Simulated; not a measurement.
# Al2Ag2, PBEsol: a self-consistent calculation at fixed positions

Program: an electronic-structure code (development build), plane waves with its own PAW datasets. The cell is disordered. It was generated, and needn't be a real material.

## Input

Lengths are in Å, energies in eV and positions fractional. Keys for the starting density, mixing and convergence are left out.

```yaml
crystal:
  lattice:
    - [4.180118, -0.308889, 0.356058]
    - [0.297558, 4.570953, 0.269671]
    - [-0.47158, 0.137011, 3.813304]
  atoms:
    - { symbol: Al, position: [0.181635, 0.005319, 0.269187] }
    - { symbol: Al, position: [0.126666, 0.567348, 0.707481] }
    - { symbol: Ag, position: [0.676963, 0.660164, 0.170004] }
    - { symbol: Ag, position: [0.696531, 0.139727, 0.656337] }
kpoints:
  mp_grid: { grid: [4, 4, 5], shift: [0.0, 0.5, 0.5] }
magnetization:
  spin_polarized: false
scf:
  occupations: { method: fermi_dirac, width: 0.1143 }
  lower_state_search: "off"
hamiltonian:
  pseudopotentials: { kind: paw }
  xc: pbesol
basis:
  ecutwfc: 420
```

## Result

- Free energy: -16092.9604 eV per cell, -4023.2401 eV per atom (its zero depends on the PAW datasets)
- Energy extrapolated to zero smearing: -16092.9272 eV per cell
- Valence electrons: 44
- k-points at the start of the run: 40
- Spin: not polarised

Electrons near each atom are the smooth valence density's integral over a sphere (radii in Å: Al 1.40, Ag 1.40). The spheres may overlap, only waves up to 11 Å⁻¹ are summed, and the values aren't ionic charges.

| Atom | Electrons |
|---|---|
| Al 1 | 2.03 |
| Al 2 | 1.98 |
| Ag 3 | 18.15 |
| Ag 4 | 18.11 |

Long-wave Fourier components of the smooth valence density, as its integral over the cell times exp(-iG·r), in electrons:

| h k l | d, Å | Re | Im |
|---|---|---|---|
| 0 1 0 | 4.572 | 1.77 | 1.75 |
| 1 0 0 | 4.203 | -10.3 | 26.0 |
| 0 0 1 | 3.828 | -1.52 | -0.69 |
| 1 -1 0 | 3.095 | 0.43 | 2.84 |
| 1 1 0 | 3.094 | 0.00 | 0.06 |
| 0 1 1 | 3.067 | 9.66 | 22.5 |
| 1 0 -1 | 2.889 | -0.42 | -2.49 |
| 0 1 -1 | 2.818 | -23.8 | -1.43 |
| 1 0 1 | 2.775 | -0.51 | 0.47 |
| 1 -1 -1 | 2.517 | 15.2 | 15.4 |
| 1 1 1 | 2.440 | -21.1 | -0.05 |
| 1 1 -1 | 2.373 | 9.36 | -18.1 |
| 1 -1 1 | 2.309 | 6.14 | -18.7 |
| 0 2 0 | 2.286 | -6.12 | -18.4 |

This state isn't known to be the ground state.
